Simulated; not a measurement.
# Nb4Sm6Ga6, PBEsol: a self-consistent calculation at fixed positions

Program: an electronic-structure code (development build), plane waves with its own PAW datasets. The cell is a crystal's, with a point defect. It was generated, and needn't be a real material.

## Input

Lengths are in Å, energies in eV and positions fractional. Keys for the starting density, mixing and convergence are left out.

```yaml
crystal:
  lattice:
    - [4.248521, 7.240116, -0.059509]
    - [-4.310539, 7.275922, -0.059382]
    - [-8.8e-05, -0.047454, 5.765737]
  atoms:
    - { symbol: Nb, position: [0.338541, 0.351451, 0.002095] }
    - { symbol: Nb, position: [0.641695, 0.679997, 0.515749] }
    - { symbol: Nb, position: [0.681655, 0.666318, 0.978726] }
    - { symbol: Nb, position: [0.323596, 0.343231, 0.481927] }
    - { symbol: Sm, position: [0.234715, 0.764761, 0.24111] }
    - { symbol: Ga, position: [0.23986, 0.01638, 0.745197] }
    - { symbol: Sm, position: [0.0112, 0.23915, 0.244909] }
    - { symbol: Sm, position: [0.744324, 0.246533, 0.739216] }
    - { symbol: Sm, position: [0.751425, 0.997175, 0.26086] }
    - { symbol: Sm, position: [0.002348, 0.755807, 0.759615] }
    - { symbol: Sm, position: [0.603554, 0.395968, 0.254618] }
    - { symbol: Ga, position: [0.620258, 0.99968, 0.749079] }
    - { symbol: Ga, position: [0.984151, 0.614477, 0.259507] }
    - { symbol: Ga, position: [0.389009, 0.614904, 0.748226] }
    - { symbol: Ga, position: [0.40687, 0.986881, 0.248515] }
    - { symbol: Ga, position: [0.004793, 0.379987, 0.773852] }
kpoints:
  mp_grid: { grid: [3, 3, 3], shift: [0.5, 0.5, 0.0] }
magnetization:
  spin_polarized: false
scf:
  occupations: { method: fermi_dirac }
  lower_state_search: "off"
hamiltonian:
  pseudopotentials: { kind: paw }
  xc: pbesol
basis:
  ecutwfc: 420
```

## Result

- Free energy: -89286.0541 eV per cell, -5580.3784 eV per atom (its zero depends on the PAW datasets)
- Energy extrapolated to zero smearing: -89283.9690 eV per cell
- Valence electrons: 226
- k-points at the start of the run: 14
- Spin: not polarised

Electrons near each atom are the smooth valence density's integral over a sphere (radii in Å: Nb 1.40, Sm 1.40, Ga 1.40). The spheres may overlap, only waves up to 11 Å⁻¹ are summed, and the values aren't ionic charges.

| Atom | Electrons |
|---|---|
| Nb 1 | 11.24 |
| Nb 2 | 11.24 |
| Nb 3 | 11.21 |
| Nb 4 | 11.22 |
| Sm 5 | 13.80 |
| Ga 6 | 11.74 |
| Sm 7 | 13.79 |
| Sm 8 | 13.85 |
| Sm 9 | 13.85 |
| Sm 10 | 13.78 |
| Sm 11 | 14.17 |
| Ga 12 | 12.12 |
| Ga 13 | 12.13 |
| Ga 14 | 12.11 |
| Ga 15 | 12.08 |
| Ga 16 | 12.04 |

Long-wave Fourier components of the smooth valence density, as its integral over the cell times exp(-iG·r), in electrons:

| h k l | d, Å | Re | Im |
|---|---|---|---|
| 0 1 0 | 7.400 | -8.85 | 0.57 |
| 1 0 0 | 7.345 | -8.65 | 3.62 |
| 1 1 0 | 7.257 | -4.28 | 3.42 |
| 0 0 1 | 5.765 | 0.41 | -2.21 |
| 0 1 -1 | 4.566 | -1.76 | 1.19 |
| 1 0 -1 | 4.554 | 6.23 | -1.40 |
| 1 1 -1 | 4.551 | -2.34 | -0.45 |
| 0 1 1 | 4.530 | -3.16 | -0.72 |
| 1 0 1 | 4.517 | 1.21 | -0.06 |
| 1 1 1 | 4.478 | -0.40 | -0.03 |
| 1 -1 0 | 4.279 | -9.66 | 3.15 |
| 1 2 0 | 4.227 | -15.3 | -2.35 |
| 2 1 0 | 4.197 | -16.9 | -2.86 |
| 0 2 0 | 3.700 | -9.94 | 2.83 |

This state isn't known to be the ground state.
